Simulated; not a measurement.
# S8K4Cr4, a composed functional: a self-consistent calculation at fixed positions

Program: an electronic-structure code (development build), plane waves with its own PAW datasets. The cell is a slab in vacuum. It was generated, and needn't be a real material.

## Input

Lengths are in Å, energies in eV and positions fractional. Keys for the starting density, mixing and convergence are left out.

```yaml
crystal:
  lattice:
    - [3.630792, 0.0, 0.0]
    - [-1.817498, -3.144242, 0.0]
    - [0.0, 0.0, 43.18578008]
  atoms:
    - { symbol: S, position: [0.896402, 0.124502, 0.25281586] }
    - { symbol: S, position: [0.240395, 0.776805, 0.42399183] }
    - { symbol: S, position: [0.587973, 0.482543, 0.58110579] }
    - { symbol: S, position: [0.891642, 0.127247, 0.74250164] }
    - { symbol: S, position: [0.530673, 0.402346, 0.31191083] }
    - { symbol: S, position: [0.901398, 0.151103, 0.47871949] }
    - { symbol: S, position: [0.166925, 0.735181, 0.63621098] }
    - { symbol: S, position: [0.524384, 0.4303, 0.80317595] }
    - { symbol: K, position: [0.529592, 0.424043, 0.19682405] }
    - { symbol: K, position: [0.960234, 0.114228, 0.36479265] }
    - { symbol: K, position: [0.207331, 0.75805, 0.53036107] }
    - { symbol: K, position: [0.547112, 0.457236, 0.68750834] }
    - { symbol: Cr, position: [0.159143, 0.788839, 0.28238598], spin: 3.0 }
    - { symbol: Cr, position: [0.536819, 0.416864, 0.4471233], spin: 3.0 }
    - { symbol: Cr, position: [0.971569, 0.196886, 0.61140365], spin: 3.0 }
    - { symbol: Cr, position: [0.226506, 0.752818, 0.76920264], spin: 3.0 }
kpoints:
  mp_grid: { grid: [6, 6, 1], shift: [0.0, 0.0, 0.0] }
magnetization:
  spin_polarized: true
scf:
  occupations: { method: fermi_dirac }
hamiltonian:
  pseudopotentials: { kind: paw }
  xc: { exchange: { b88: 0.23, slater: 0.77 }, correlation: pbe }
efield:
  axis: 3
  dipole_correction: true
basis:
  ecutwfc: 420
```

## Result

- Free energy: -26164.9406 eV per cell, -1635.3088 eV per atom (its zero depends on the PAW datasets)
- Energy extrapolated to zero smearing: -26164.8780 eV per cell
- Valence electrons: 140
- k-points at the start of the run: 20
- Spin: collinear
- Total spin moment of the cell: about 11.5 μB

Electrons near each atom are the smooth valence density's integral over a sphere (radii in Å: S 1.32, K 1.40, Cr 1.40). The spheres may overlap, only waves up to 11 Å⁻¹ are summed, and the values aren't ionic charges. The spin moments are the program's own, from other spheres that don't overlap.

| Atom | Electrons | Spin moment, μB |
|---|---|---|
| S 1 | 5.33 | -0.04 |
| S 2 | 5.46 | -0.03 |
| S 3 | 5.34 | -0.04 |
| S 4 | 5.37 | -0.08 |
| S 5 | 5.36 | -0.04 |
| S 6 | 5.31 | -0.04 |
| S 7 | 5.59 | -0.02 |
| S 8 | 5.07 | -0.22 |
| K 9 | 7.85 | 0.00 |
| K 10 | 7.87 | 0.01 |
| K 11 | 7.90 | 0.00 |
| K 12 | 7.89 | 0.01 |
| Cr 13 | 13.39 | 2.59 |
| Cr 14 | 13.53 | 2.53 |
| Cr 15 | 13.71 | 2.29 |
| Cr 16 | 13.28 | 2.48 |

Long-wave Fourier components of the smooth valence density, as its integral over the cell times exp(-iG·r), in electrons:

| h k l | d, Å | Re | Im |
|---|---|---|---|
| 0 0 1 | 43.186 | -61.3 | 3.40 |
| 0 0 2 | 21.593 | -28.3 | 0.44 |
| 0 0 3 | 14.395 | 3.13 | 0.13 |
| 0 0 4 | 10.796 | 19.2 | -4.61 |
| 0 0 5 | 8.637 | 14.3 | -10.0 |
| 0 0 6 | 7.198 | -19.5 | 33.6 |
| 0 0 7 | 6.169 | 0.30 | -23.6 |
| 0 0 8 | 5.398 | -2.10 | -7.78 |
| 0 0 9 | 4.798 | 1.81 | 6.77 |
| 0 0 10 | 4.319 | 2.73 | 11.8 |
| 0 0 11 | 3.926 | 11.7 | 7.71 |
| 0 0 12 | 3.599 | -22.7 | -40.0 |
| 0 0 13 | 3.322 | 14.1 | 26.2 |
| 1 -1 0 | 3.145 | 0.81 | -7.63 |

This state isn't known to be the ground state.
